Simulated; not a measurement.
# K2OsTe6, a composed functional: a self-consistent calculation at fixed positions

Program: an electronic-structure code (development build), plane waves with its own PAW datasets. The cell is a slab in vacuum. It was generated, and needn't be a real material.

## Input

Lengths are in Å, energies in eV and positions fractional. Keys for the starting density, mixing and convergence are left out.

```yaml
crystal:
  lattice:
    - [7.159107, 0.0, 0.0]
    - [3.809874, 6.216909, 0.0]
    - [0.0, 0.0, 21.18892028]
  atoms:
    - { symbol: K, position: [0.010713, 0.018616, 0.53485902] }
    - { symbol: K, position: [0.680457, 0.711455, 0.41203153] }
    - { symbol: Os, position: [0.683004, 0.828647, 0.59884695] }
    - { symbol: Te, position: [0.016345, 0.550711, 0.54149448] }
    - { symbol: Te, position: [0.459467, 0.124985, 0.53825122] }
    - { symbol: Te, position: [0.692098, 0.241293, 0.41162023] }
    - { symbol: Te, position: [0.230335, 0.700693, 0.40115305] }
    - { symbol: Te, position: [0.219313, 0.20581, 0.4046084] }
    - { symbol: Te, position: [0.511083, 0.579079, 0.54194379] }
kpoints:
  mp_grid: { grid: [3, 3, 1], shift: [0.5, 0.0, 0.0] }
magnetization:
  spin_polarized: false
scf:
  occupations: { method: fermi_dirac }
  lower_state_search: "off"
hamiltonian:
  pseudopotentials: { kind: paw }
  xc: { exchange: { rpw86: 0.27, b88: 0.73 }, correlation: pbe }
efield:
  axis: 3
  dipole_correction: true
basis:
  ecutwfc: 420
```

## Result

- Free energy: -56578.4569 eV per cell, -6286.4952 eV per atom (its zero depends on the PAW datasets)
- Energy extrapolated to zero smearing: -56578.3014 eV per cell
- Valence electrons: 130
- k-points at the start of the run: 5
- Spin: not polarised

Electrons near each atom are the smooth valence density's integral over a sphere (radii in Å: K 1.40, Os 1.40, Te 1.40). The spheres may overlap, only waves up to 11 Å⁻¹ are summed, and the values aren't ionic charges.

| Atom | Electrons |
|---|---|
| K 1 | 7.87 |
| K 2 | 7.87 |
| Os 3 | 14.87 |
| Te 4 | 14.13 |
| Te 5 | 14.28 |
| Te 6 | 13.93 |
| Te 7 | 13.93 |
| Te 8 | 13.93 |
| Te 9 | 13.97 |

Long-wave Fourier components of the smooth valence density, as its integral over the cell times exp(-iG·r), in electrons:

| h k l | d, Å | Re | Im |
|---|---|---|---|
| 0 0 1 | 21.189 | -114 | -8.04 |
| 0 0 2 | 10.595 | 73.3 | 9.52 |
| 0 0 3 | 7.063 | -23.6 | -1.54 |
| 1 1 0 | 6.303 | -12.2 | 5.34 |
| 0 1 0 | 6.217 | -3.03 | 5.88 |
| 1 0 0 | 6.104 | -15.3 | 0.54 |
| 1 1 1 | 6.041 | 9.43 | -18.2 |
| 1 1 -1 | 6.041 | 11.7 | 8.54 |
| 0 1 1 | 5.965 | -7.12 | -2.39 |
| 0 1 -1 | 5.965 | 14.1 | -6.35 |
| 1 0 1 | 5.865 | 1.95 | -3.46 |
| 1 0 -1 | 5.865 | 24.8 | 2.77 |
| 1 1 2 | 5.417 | -4.25 | 25.0 |
| 1 1 -2 | 5.417 | -8.53 | -17.9 |

This state isn't known to be the ground state.
